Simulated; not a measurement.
# GdS, r2SCAN +U with spin-orbit coupling: a self-consistent calculation at fixed positions

Program: an electronic-structure code (development build), plane waves with its own PAW datasets. The cell is a known structure type with other elements put in, then strained and with its atoms displaced. It was generated, and needn't be a real material.

## Input

Lengths are in Å, energies in eV and positions fractional. Keys for the starting density, mixing and convergence are left out.

```yaml
crystal:
  lattice:
    - [0.059158, 2.709439, 2.620432]
    - [2.811419, 0.02334, 2.65625]
    - [2.80899, 2.742828, 0.025769]
  atoms:
    - { symbol: Gd, position: [0.009134, 0.016519, 0.966272], spin: 7, spin_axis: [0.71547, 0.69862, 0.00656] }
    - { symbol: S, position: [0.500446, 0.471102, 0.504872] }
kpoints:
  mp_grid: { grid: [6, 6, 6], shift: [0.5, 0.5, 0.5] }
magnetization:
  noncollinear: true
  spin_orbit: true
scf:
  occupations: { method: fermi_dirac }
hamiltonian:
  pseudopotentials: { kind: paw_fr }
  xc: r2scan
  hubbard:
    projectors: all-electron-ortho-atomic
    sites: [{ species: Gd, l: f, u: 4.2, j: 0.72 }]
basis:
  ecutwfc: 500
```

## Result

- Free energy: -10236.9322 eV per cell, -5118.4661 eV per atom (its zero depends on the PAW datasets)
- Energy extrapolated to zero smearing: -10236.9192 eV per cell
- Valence electrons: 24
- k-points at the start of the run: 216
- Spin: spinor wavefunctions
- Total spin moment of the cell: about (5.1, 5.0, 0.1) μB

Electrons near each atom are the smooth valence density's integral over a sphere (radii in Å: Gd 1.40, S 1.32). The spheres may overlap, only waves up to 11 Å⁻¹ are summed, and the values aren't ionic charges. The spin moments are the program's own, under a smooth weight round each atom that overlaps its neighbours', so an atom can show some of a neighbour's spin and they needn't add up to the total.

| Atom | Electrons | Spin moment (x, y, z), μB |
|---|---|---|
| Gd 1 | 15.91 | 4.81, 4.70, 0.04 |
| S 2 | 5.69 | 0.01, 0.01, 0.00 |

Eigenvalues of the Hubbard occupation matrices (spin and orbital together):

- Gd 1 4f: 0.00 0.00 0.01 0.01 0.01 0.01 0.01 1.00 1.00 1.00 1.00 1.00 1.00 1.00

Long-wave Fourier components of the smooth valence density, as the integral over the cell of the density times exp(-iG·r), in electrons:

| h k l | d, Å | Re | Im |
|---|---|---|---|
| 1 1 1 | 3.163 | 7.97 | 0.11 |
| 0 1 0 | 3.130 | 7.90 | -1.66 |
| 0 0 1 | 3.124 | 7.66 | 2.37 |
| 1 0 0 | 3.074 | 7.81 | -0.60 |
| 0 1 1 | 2.780 | 12.0 | 1.40 |
| 1 0 1 | 2.714 | 11.6 | 1.38 |
| 1 1 0 | 2.625 | 11.0 | -1.09 |
| 1 1 2 | 1.962 | 6.81 | 1.71 |
| 1 2 1 | 1.931 | 6.72 | -0.08 |
| 1 -1 0 | 1.922 | 6.72 | 0.15 |
| 0 1 -1 | 1.891 | 6.17 | -1.67 |
| 1 0 -1 | 1.887 | 6.25 | -1.52 |
| 2 1 1 | 1.883 | 6.40 | 0.06 |
| 1 2 2 | 1.683 | 4.49 | 0.69 |

This state isn't known to be the ground state.
